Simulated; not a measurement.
# Co2I5TbBa2, a composed functional: a self-consistent calculation at fixed positions

Program: an electronic-structure code (development build), plane waves with its own PAW datasets. The cell is a crystal's, with a point defect. It was generated, and needn't be a real material.

## Input

Lengths are in Å, energies in eV and positions fractional. Keys for the starting density, mixing and convergence are left out.

```yaml
crystal:
  lattice:
    - [7.700659, -0.011306, 0.07249]
    - [-3.860121, 6.590786, 0.035479]
    - [0.062211, 0.071076, 6.545173]
  atoms:
    - { symbol: Co, position: [0.001334, 0.999035, 0.98638] }
    - { symbol: Co, position: [0.00441, 0.007146, 0.486918] }
    - { symbol: I, position: [0.162957, 0.325562, 0.256169] }
    - { symbol: I, position: [0.822978, 0.152395, 0.75362] }
    - { symbol: I, position: [0.674038, 0.840085, 0.251623] }
    - { symbol: I, position: [0.836513, 0.667359, 0.740726] }
    - { symbol: Tb, position: [0.161605, 0.835793, 0.249946] }
    - { symbol: I, position: [0.33144, 0.165977, 0.764904] }
    - { symbol: Ba, position: [0.327394, 0.669995, 0.751968] }
    - { symbol: Ba, position: [0.68743, 0.344151, 0.25758] }
kpoints:
  mp_grid: { grid: [3, 3, 3], shift: [0.0, 0.5, 0.5] }
magnetization:
  spin_polarized: false
scf:
  occupations: { method: fermi_dirac, width: 0.0232 }
  lower_state_search: "off"
hamiltonian:
  pseudopotentials: { kind: paw }
  xc:
    exchange: { pbe: { weight: 1.0, kappa: 1.217, mu: 0.1764 } }
    correlation: pbe
basis:
  ecutwfc: 420
```

## Result

- Free energy: -69325.8712 eV per cell, -6932.5871 eV per atom (its zero depends on the PAW datasets)
- Energy extrapolated to zero smearing: -69325.8258 eV per cell
- Valence electrons: 158
- k-points at the start of the run: 14
- Spin: not polarised

Electrons near each atom are the smooth valence density's integral over a sphere (radii in Å: Co 1.39, I 1.40, Tb 1.40, Ba 1.40). The spheres may overlap, only waves up to 11 Å⁻¹ are summed, and the values aren't ionic charges.

| Atom | Electrons |
|---|---|
| Co 1 | 16.52 |
| Co 2 | 16.53 |
| I 3 | 15.13 |
| I 4 | 15.15 |
| I 5 | 15.11 |
| I 6 | 15.11 |
| Tb 7 | 16.94 |
| I 8 | 15.11 |
| Ba 9 | 7.31 |
| Ba 10 | 7.33 |

Long-wave Fourier components of the smooth valence density, as its integral over the cell times exp(-iG·r), in electrons:

| h k l | d, Å | Re | Im |
|---|---|---|---|
| 1 -1 0 | 6.656 | 38.9 | -1.93 |
| 1 0 0 | 6.637 | 42.2 | -0.69 |
| 0 1 0 | 6.584 | 42.5 | 1.14 |
| 0 0 1 | 6.543 | -0.12 | -1.74 |
| 1 0 1 | 4.725 | -14.5 | -4.13 |
| 0 1 1 | 4.692 | 14.5 | -1.08 |
| 1 -1 1 | 4.679 | 11.1 | -0.93 |
| 1 -1 -1 | 4.654 | -11.3 | -0.84 |
| 1 0 -1 | 4.597 | 12.5 | 1.68 |
| 0 1 -1 | 4.591 | -11.5 | -0.12 |
| 2 -1 0 | 3.850 | 11.9 | -2.86 |
| 1 -2 0 | 3.819 | 12.0 | 2.84 |
| 1 1 0 | 3.808 | 14.9 | 0.46 |
| 2 -1 1 | 3.346 | -3.09 | 1.44 |

This state isn't known to be the ground state.
